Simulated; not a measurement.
# Cl6HfTe4, r2SCAN: a self-consistent calculation at fixed positions

Program: an electronic-structure code (development build), plane waves with its own PAW datasets. The cell is a known structure type with other elements put in, at an estimated volume, with no exact symmetry. It was generated, and needn't be a real material.

## Input

Lengths are in Å, energies in eV and positions fractional. Keys for the starting density, mixing and convergence are left out.

```yaml
crystal:
  lattice:
    - [6.92780201, 0.11030085, -0.0690652]
    - [0.75121353, 6.66933325, -0.17750164]
    - [1.94625291, 1.81494185, 7.27772568]
  atoms:
    - { symbol: Cl, position: [0.131746, 0.645873, 0.110608] }
    - { symbol: Cl, position: [0.885326, 0.347313, 0.883681] }
    - { symbol: Hf, position: [0.998189, 0.008841, 9.2e-05] }
    - { symbol: Cl, position: [0.224976, 0.019021, 0.699388] }
    - { symbol: Cl, position: [0.790457, 0.975431, 0.30892] }
    - { symbol: Cl, position: [0.279618, 0.127882, 0.082912] }
    - { symbol: Cl, position: [0.735435, 0.880517, 0.910232] }
    - { symbol: Te, position: [0.506185, 0.416544, 0.28795] }
    - { symbol: Te, position: [0.498593, 0.590919, 0.717153] }
    - { symbol: Te, position: [0.277015, 0.683401, 0.454207] }
    - { symbol: Te, position: [0.711343, 0.321354, 0.548306] }
kpoints:
  mp_grid: { grid: [3, 3, 3], shift: [0.0, 0.0, 0.5] }
magnetization:
  spin_polarized: false
scf:
  occupations: { method: methfessel_paxton, width: 0.0791 }
  lower_state_search: "off"
hamiltonian:
  pseudopotentials: { kind: paw }
  xc: r2scan
basis:
  ecutwfc: 500
```

## Result

- Free energy: -50225.6760 eV per cell, -4565.9705 eV per atom (its zero depends on the PAW datasets)
- Energy extrapolated to zero smearing: -50225.6760 eV per cell
- Valence electrons: 132
- k-points at the start of the run: 14
- Spin: not polarised

Electrons near each atom are the smooth valence density's integral over a sphere (radii in Å: Cl 1.28, Hf 1.40, Te 1.40). The spheres may overlap, only waves up to 11 Å⁻¹ are summed, and the values aren't ionic charges.

| Atom | Electrons |
|---|---|
| Cl 1 | 6.23 |
| Cl 2 | 6.29 |
| Hf 3 | 23.96 |
| Cl 4 | 6.26 |
| Cl 5 | 6.26 |
| Cl 6 | 6.24 |
| Cl 7 | 6.26 |
| Te 8 | 14.05 |
| Te 9 | 14.03 |
| Te 10 | 14.00 |
| Te 11 | 14.06 |

Long-wave Fourier components of the smooth valence density, as its integral over the cell times exp(-iG·r), in electrons:

| h k l | d, Å | Re | Im |
|---|---|---|---|
| 0 0 1 | 7.340 | 6.22 | 0.79 |
| 1 0 0 | 6.698 | -0.73 | -0.09 |
| 0 1 0 | 6.506 | 1.50 | -0.73 |
| 1 0 1 | 5.611 | 30.2 | -0.64 |
| 0 1 1 | 5.482 | 33.0 | -1.26 |
| 1 1 0 | 4.851 | 61.2 | -0.69 |
| 1 1 1 | 4.819 | 14.2 | -1.73 |
| 1 -1 0 | 4.503 | 21.5 | 0.99 |
| 1 0 -1 | 4.475 | 41.5 | -0.04 |
| 0 1 -1 | 4.424 | 36.2 | -2.02 |
| 1 -1 1 | 3.843 | 24.7 | 2.16 |
| 1 -1 -1 | 3.833 | 33.7 | 2.83 |
| 0 0 2 | 3.670 | 16.4 | 0.89 |
| 1 0 2 | 3.572 | 26.0 | 0.27 |

This state isn't known to be the ground state.
